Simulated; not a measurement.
# Au4Br4, PBEsol with spin-orbit coupling: a self-consistent calculation at fixed positions

Program: an electronic-structure code (development build), plane waves with its own PAW datasets. The cell matches entry 1510609 of the Crystallography Open Database, at 1.050 times its volume per atom.

## Input

Lengths are in Å, energies in eV and positions fractional. Keys for the starting density, mixing and convergence are left out.

```yaml
crystal:
  lattice:
    - [-3.526429, 3.526429, 4.701227]
    - [3.526429, -3.526429, 4.701227]
    - [3.526429, 3.526429, -4.701227]
  atoms:
    - { symbol: Au, position: [0.0, 0.0, 0.0] }
    - { symbol: Au, position: [0.0, 0.5, 0.0] }
    - { symbol: Au, position: [0.5, 0.0, 0.5] }
    - { symbol: Au, position: [0.0, 0.0, 0.5] }
    - { symbol: Br, position: [0.43, 0.18, 0.25] }
    - { symbol: Br, position: [0.18, 0.43, 0.75] }
    - { symbol: Br, position: [0.57, 0.82, 0.75] }
    - { symbol: Br, position: [0.82, 0.57, 0.25] }
kpoints:
  mp_grid: { grid: [3, 3, 4], shift: [0.5, 0.5, 0.5] }
magnetization:
  noncollinear: true
  spin_orbit: true
scf:
  occupations: { method: cold, width: 0.0541 }
hamiltonian:
  pseudopotentials: { kind: paw_fr }
  xc: pbesol
basis:
  ecutwfc: 420
```

## Result

- Free energy: -63122.5104 eV per cell, -7890.3138 eV per atom (its zero depends on the PAW datasets)
- Energy extrapolated to zero smearing: -63122.5104 eV per cell
- Valence electrons: 104
- k-points at the start of the run: 12
- Spin: spinor wavefunctions, with every site's spin moment under 0.01 μB

Electrons near each atom are the smooth valence density's integral over a sphere (radii in Å: Au 1.40, Br 1.40). The spheres may overlap, only waves up to 11 Å⁻¹ are summed, and the values aren't ionic charges.

| Atom | Electrons |
|---|---|
| Au 1 | 17.77 |
| Au 2 | 17.77 |
| Au 3 | 17.77 |
| Au 4 | 17.77 |
| Br 5 | 6.14 |
| Br 6 | 6.14 |
| Br 7 | 6.14 |
| Br 8 | 6.14 |

Long-wave Fourier components of the smooth valence density, as its integral over the cell times exp(-iG·r), in electrons:

| h k l | d, Å | Re | Im |
|---|---|---|---|
| 0 1 -1 | 5.642 | -27.6 | 0.00 |
| 0 1 0 | 5.642 | 27.6 | 0.00 |
| 1 0 0 | 5.642 | 27.6 | 0.00 |
| 1 0 -1 | 5.642 | 27.6 | 0.00 |
| 1 -1 1 | 3.526 | -14.2 | 0.00 |
| 1 -1 -1 | 3.526 | 14.2 | 0.00 |
| 0 2 -1 | 3.421 | 10.6 | 0.00 |
| 1 1 0 | 3.421 | -10.6 | 0.00 |
| 1 1 -2 | 3.421 | 10.6 | 0.00 |
| 2 0 -1 | 3.421 | -10.6 | 0.00 |
| 0 1 1 | 2.990 | -25.8 | 0.00 |
| 0 1 -2 | 2.990 | 25.8 | 0.00 |
| 1 0 1 | 2.990 | 25.8 | 0.00 |
| 1 0 -2 | 2.990 | 25.8 | 0.00 |

This state isn't known to be the ground state.
